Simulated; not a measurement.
# S4Fe2K2, PBEsol: a self-consistent calculation at fixed positions

Program: an electronic-structure code (development build), plane waves with its own PAW datasets. The cell matches entry 1527168 of the Crystallography Open Database, at 0.976 times its volume per atom.

## Input

Lengths are in Å, energies in eV and positions fractional. Keys for the starting density, mixing and convergence are left out.

```yaml
crystal:
  lattice:
    - [3.496504, 5.5944064, 0.0]
    - [3.496504, -5.5944064, 0.0]
    - [2.04978455, 0.0, -4.94861947]
  atoms:
    - { symbol: S, position: [0.306, 0.084, 0.9] }
    - { symbol: S, position: [0.916, 0.694, 0.6] }
    - { symbol: S, position: [0.694, 0.916, 0.1] }
    - { symbol: S, position: [0.084, 0.306, 0.4] }
    - { symbol: Fe, position: [0.992, 0.008, 0.75] }
    - { symbol: Fe, position: [0.008, 0.992, 0.25] }
    - { symbol: K, position: [0.355, 0.645, 0.75] }
    - { symbol: K, position: [0.645, 0.355, 0.25] }
kpoints:
  mp_grid: { grid: [3, 3, 4], shift: [0.0, 0.0, 0.0] }
magnetization:
  spin_polarized: false
scf:
  occupations: { method: gaussian, width: 0.0213 }
  lower_state_search: "off"
hamiltonian:
  pseudopotentials: { kind: paw }
  xc: pbesol
basis:
  ecutwfc: 420
```

## Result

- Free energy: -15474.8937 eV per cell, -1934.3617 eV per atom (its zero depends on the PAW datasets)
- Energy extrapolated to zero smearing: -15474.8919 eV per cell
- Valence electrons: 74
- k-points at the start of the run: 14
- Spin: not polarised

Electrons near each atom are the smooth valence density's integral over a sphere (radii in Å: S 1.32, Fe 1.40, K 1.40). The spheres may overlap, only waves up to 11 Å⁻¹ are summed, and the values aren't ionic charges.

| Atom | Electrons |
|---|---|
| S 1 | 5.33 |
| S 2 | 5.33 |
| S 3 | 5.33 |
| S 4 | 5.33 |
| Fe 5 | 16.10 |
| Fe 6 | 16.10 |
| K 7 | 7.82 |
| K 8 | 7.82 |

Long-wave Fourier components of the smooth valence density, as its integral over the cell times exp(-iG·r), in electrons:

| h k l | d, Å | Re | Im |
|---|---|---|---|
| 0 1 0 | 5.595 | 24.6 | 0.00 |
| 1 0 0 | 5.595 | 24.6 | 0.00 |
| 1 -1 0 | 5.594 | 28.2 | 0.00 |
| 0 1 1 | 4.525 | -2.99 | 0.00 |
| 1 0 1 | 4.525 | 2.99 | 0.00 |
| 1 -1 1 | 3.707 | -5.90 | 0.00 |
| 1 -1 -1 | 3.707 | 5.90 | 0.00 |
| 1 1 0 | 3.230 | 25.5 | 0.00 |
| 1 -2 0 | 3.230 | 31.2 | 0.00 |
| 2 -1 0 | 3.230 | 31.2 | 0.00 |
| 0 1 -1 | 3.216 | 14.5 | 0.00 |
| 1 0 -1 | 3.216 | -14.5 | 0.00 |
| 2 -1 1 | 2.978 | -4.41 | 0.00 |
| 1 -2 -1 | 2.978 | 4.41 | 0.00 |

This state isn't known to be the ground state.
